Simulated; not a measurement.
# Ge2Ba2Zn2Se, PBE: a self-consistent calculation at fixed positions

Program: an electronic-structure code (development build), plane waves with its own PAW datasets. The cell is a crystal's, with a point defect. It was generated, and needn't be a real material.

## Input

Lengths are in Å, energies in eV and positions fractional. Keys for the starting density, mixing and convergence are left out.

```yaml
crystal:
  lattice:
    - [4.596509, -0.099592, -0.053978]
    - [-2.384504, 4.275364, -0.02984]
    - [-0.116931, -0.142151, 10.359987]
  atoms:
    - { symbol: Ge, position: [0.333339, 0.667464, 0.232924] }
    - { symbol: Ge, position: [0.688891, 0.349268, 0.739473] }
    - { symbol: Ba, position: [0.021188, 0.008689, 0.998798] }
    - { symbol: Ba, position: [0.968911, 0.934876, 0.486042] }
    - { symbol: Zn, position: [0.351055, 0.642214, 0.758318] }
    - { symbol: Zn, position: [0.660324, 0.300347, 0.272858] }
    - { symbol: Se, position: [0.896961, 0.894007, 0.745963] }
kpoints:
  mp_grid: { grid: [5, 4, 2], shift: [0.5, 0.0, 0.5] }
magnetization:
  spin_polarized: false
scf:
  occupations: { method: fermi_dirac }
  lower_state_search: "off"
hamiltonian:
  pseudopotentials: { kind: paw }
  xc: pbe
total_charge: 1
basis:
  ecutwfc: 420
```

## Result

- Free energy: -32604.6033 eV per cell, -4657.8005 eV per atom (its zero depends on the PAW datasets)
- Energy extrapolated to zero smearing: -32604.5368 eV per cell
- Valence electrons: 87
- k-points at the start of the run: 20
- Spin: not polarised

Electrons near each atom are the smooth valence density's integral over a sphere (radii in Å: Ge 1.40, Ba 1.40, Zn 1.40, Se 1.40). The spheres may overlap, only waves up to 11 Å⁻¹ are summed, and the values aren't ionic charges.

| Atom | Electrons |
|---|---|
| Ge 1 | 12.64 |
| Ge 2 | 12.92 |
| Ba 3 | 7.41 |
| Ba 4 | 7.38 |
| Zn 5 | 11.41 |
| Zn 6 | 11.00 |
| Se 7 | 15.50 |

Long-wave Fourier components of the smooth valence density, as its integral over the cell times exp(-iG·r), in electrons:

| h k l | d, Å | Re | Im |
|---|---|---|---|
| 0 0 1 | 10.355 | -0.85 | 14.8 |
| 0 0 2 | 5.178 | -45.1 | 0.44 |
| 0 1 0 | 4.221 | -0.69 | 8.84 |
| 1 -1 0 | 4.108 | 3.06 | 0.31 |
| 1 0 0 | 3.964 | -0.13 | 9.04 |
| 0 1 -1 | 3.948 | 5.53 | -4.73 |
| 0 1 1 | 3.872 | -5.27 | 6.39 |
| 1 -1 -1 | 3.829 | -2.14 | -11.5 |
| 1 -1 1 | 3.809 | 2.80 | 19.1 |
| 1 0 -1 | 3.745 | 11.3 | -15.2 |
| 1 0 1 | 3.661 | -11.3 | 5.22 |
| 0 0 3 | 3.452 | 2.19 | -13.7 |
| 0 1 -2 | 3.317 | 15.0 | -5.75 |
| 1 -1 -2 | 3.231 | 12.1 | -3.00 |

This state isn't known to be the ground state.
